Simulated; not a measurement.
# O7Fe2Co2, LDA: a self-consistent calculation at fixed positions

Program: an electronic-structure code (development build), plane waves with its own PAW datasets. The cell is a known structure type with other elements put in, at an estimated volume. It was generated, and needn't be a real material.

## Input

Lengths are in Å, energies in eV and positions fractional. Keys for the starting density, mixing and convergence are left out.

```yaml
crystal:
  lattice:
    - [3.30863358, 4.02788119, 0.0]
    - [3.30863358, -4.02788119, 0.0]
    - [1.50613396, 0.0, -4.56161329]
  atoms:
    - { symbol: O, position: [0.4091, 0.4091, 0.795] }
    - { symbol: O, position: [0.5909, 0.5909, 0.205] }
    - { symbol: O, position: [0.367, 0.0632, 0.2915] }
    - { symbol: O, position: [0.9368, 0.633, 0.7085] }
    - { symbol: O, position: [0.633, 0.9368, 0.7085] }
    - { symbol: O, position: [0.0632, 0.367, 0.2915] }
    - { symbol: Fe, position: [0.3158, 0.6842, 0.5] }
    - { symbol: Fe, position: [0.6842, 0.3158, 0.5] }
    - { symbol: Co, position: [0.2174, 0.2174, 0.0951] }
    - { symbol: Co, position: [0.7826, 0.7826, 0.9049] }
    - { symbol: O, position: [0.0, 0.0, 0.0] }
kpoints:
  mp_grid: { grid: [4, 4, 4], shift: [0.0, 0.0, 0.5] }
magnetization:
  spin_polarized: false
scf:
  occupations: { method: fermi_dirac, width: 0.0367 }
  lower_state_search: "off"
hamiltonian:
  pseudopotentials: { kind: paw }
  xc: lda
basis:
  ecutwfc: 420
```

## Result

- Free energy: -22838.6446 eV per cell, -2076.2404 eV per atom (its zero depends on the PAW datasets)
- Energy extrapolated to zero smearing: -22838.6141 eV per cell
- Valence electrons: 108
- k-points at the start of the run: 20
- Spin: not polarised

Electrons near each atom are the smooth valence density's integral over a sphere (radii in Å: O 0.95, Fe 1.40, Co 1.39). The spheres may overlap, only waves up to 11 Å⁻¹ are summed, and the values aren't ionic charges.

| Atom | Electrons |
|---|---|
| O 1 | 5.78 |
| O 2 | 5.78 |
| O 3 | 5.79 |
| O 4 | 5.79 |
| O 5 | 5.79 |
| O 6 | 5.79 |
| Fe 7 | 15.78 |
| Fe 8 | 15.78 |
| Co 9 | 21.02 |
| Co 10 | 21.02 |
| O 11 | 5.84 |

Long-wave Fourier components of the smooth valence density, as its integral over the cell times exp(-iG·r), in electrons:

| h k l | d, Å | Re | Im |
|---|---|---|---|
| 0 1 0 | 4.955 | -5.99 | 0.00 |
| 1 0 0 | 4.955 | -5.99 | 0.00 |
| 0 0 1 | 4.562 | -0.20 | 0.00 |
| 1 -1 0 | 4.028 | 18.9 | 0.00 |
| 0 1 1 | 3.866 | -3.98 | 0.00 |
| 1 0 1 | 3.866 | -3.98 | 0.00 |
| 1 1 0 | 3.142 | -8.02 | 0.00 |
| 1 1 1 | 3.077 | -52.9 | 0.00 |
| 1 -1 1 | 3.019 | 44.2 | 0.00 |
| 1 -1 -1 | 3.019 | 44.2 | 0.00 |
| 0 1 -1 | 3.006 | 33.7 | 0.00 |
| 1 0 -1 | 3.006 | 33.7 | 0.00 |
| 0 2 0 | 2.477 | -22.5 | 0.00 |
| 2 0 0 | 2.477 | -22.5 | 0.00 |

This state isn't known to be the ground state.
